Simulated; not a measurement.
# Ba2As4Cl2Sb2, a composed functional: a self-consistent calculation at fixed positions

Program: an electronic-structure code (development build), plane waves with its own PAW datasets. The cell is a known structure type with other elements put in, at an estimated volume. It was generated, and needn't be a real material.

## Input

Lengths are in Å, energies in eV and positions fractional. Keys for the starting density, mixing and convergence are left out.

```yaml
crystal:
  lattice:
    - [6.237949, 0.0, 0.0]
    - [3.118975, -6.821857, 0.0]
    - [0.0, 0.0, -5.880672]
  atoms:
    - { symbol: Ba, position: [0.8711, 0.2578, 0.75] }
    - { symbol: Ba, position: [0.1289, 0.7422, 0.25] }
    - { symbol: As, position: [0.2839, 0.0, 0.0] }
    - { symbol: As, position: [0.7161, 0.0, 0.5] }
    - { symbol: As, position: [0.7161, 0.0, 0.0] }
    - { symbol: As, position: [0.2839, 0.0, 0.5] }
    - { symbol: Cl, position: [0.2468, 0.5064, 0.75] }
    - { symbol: Cl, position: [0.7532, 0.4936, 0.25] }
    - { symbol: Sb, position: [0.5694, 0.8612, 0.75] }
    - { symbol: Sb, position: [0.4306, 0.1388, 0.25] }
kpoints:
  mp_grid: { grid: [3, 3, 3], shift: [0.0, 0.0, 0.0] }
magnetization:
  spin_polarized: false
scf:
  occupations: { method: tetrahedron }
  lower_state_search: "off"
hamiltonian:
  pseudopotentials: { kind: paw }
  xc: { exchange: pbe, correlation: vwn5 }
basis:
  ecutwfc: 420
```

## Result

- Free energy: -46873.9532 eV per cell, -4687.3953 eV per atom (its zero depends on the PAW datasets)
- Valence electrons: 124
- k-points at the start of the run: 8
- Spin: not polarised

Electrons near each atom are the smooth valence density's integral over a sphere (radii in Å: Ba 1.40, As 1.40, Cl 1.28, Sb 1.40). The spheres may overlap, only waves up to 11 Å⁻¹ are summed, and the values aren't ionic charges.

| Atom | Electrons |
|---|---|
| Ba 1 | 7.52 |
| Ba 2 | 7.52 |
| As 3 | 14.95 |
| As 4 | 14.95 |
| As 5 | 14.95 |
| As 6 | 14.95 |
| Cl 7 | 6.22 |
| Cl 8 | 6.22 |
| Sb 9 | 14.21 |
| Sb 10 | 14.21 |

Long-wave Fourier components of the smooth valence density, as its integral over the cell times exp(-iG·r), in electrons:

| h k l | d, Å | Re | Im |
|---|---|---|---|
| 0 1 0 | 6.822 | 58.7 | 0.00 |
| 1 1 0 | 5.673 | -23.9 | 0.00 |
| 1 0 0 | 5.673 | -23.9 | 0.00 |
| 0 1 1 | 4.454 | -6.14 | 0.00 |
| 0 1 -1 | 4.454 | 6.14 | 0.00 |
| 1 1 1 | 4.083 | 7.06 | 0.00 |
| 1 1 -1 | 4.083 | -7.06 | 0.00 |
| 1 0 1 | 4.083 | -7.06 | 0.00 |
| 1 0 -1 | 4.083 | 7.06 | 0.00 |
| 1 2 0 | 3.675 | -22.5 | 0.00 |
| 1 -1 0 | 3.675 | -22.5 | 0.00 |
| 0 2 0 | 3.411 | 40.2 | 0.00 |
| 2 1 0 | 3.119 | -4.61 | 0.00 |
| 1 2 1 | 3.116 | 30.2 | 0.00 |

This state isn't known to be the ground state.
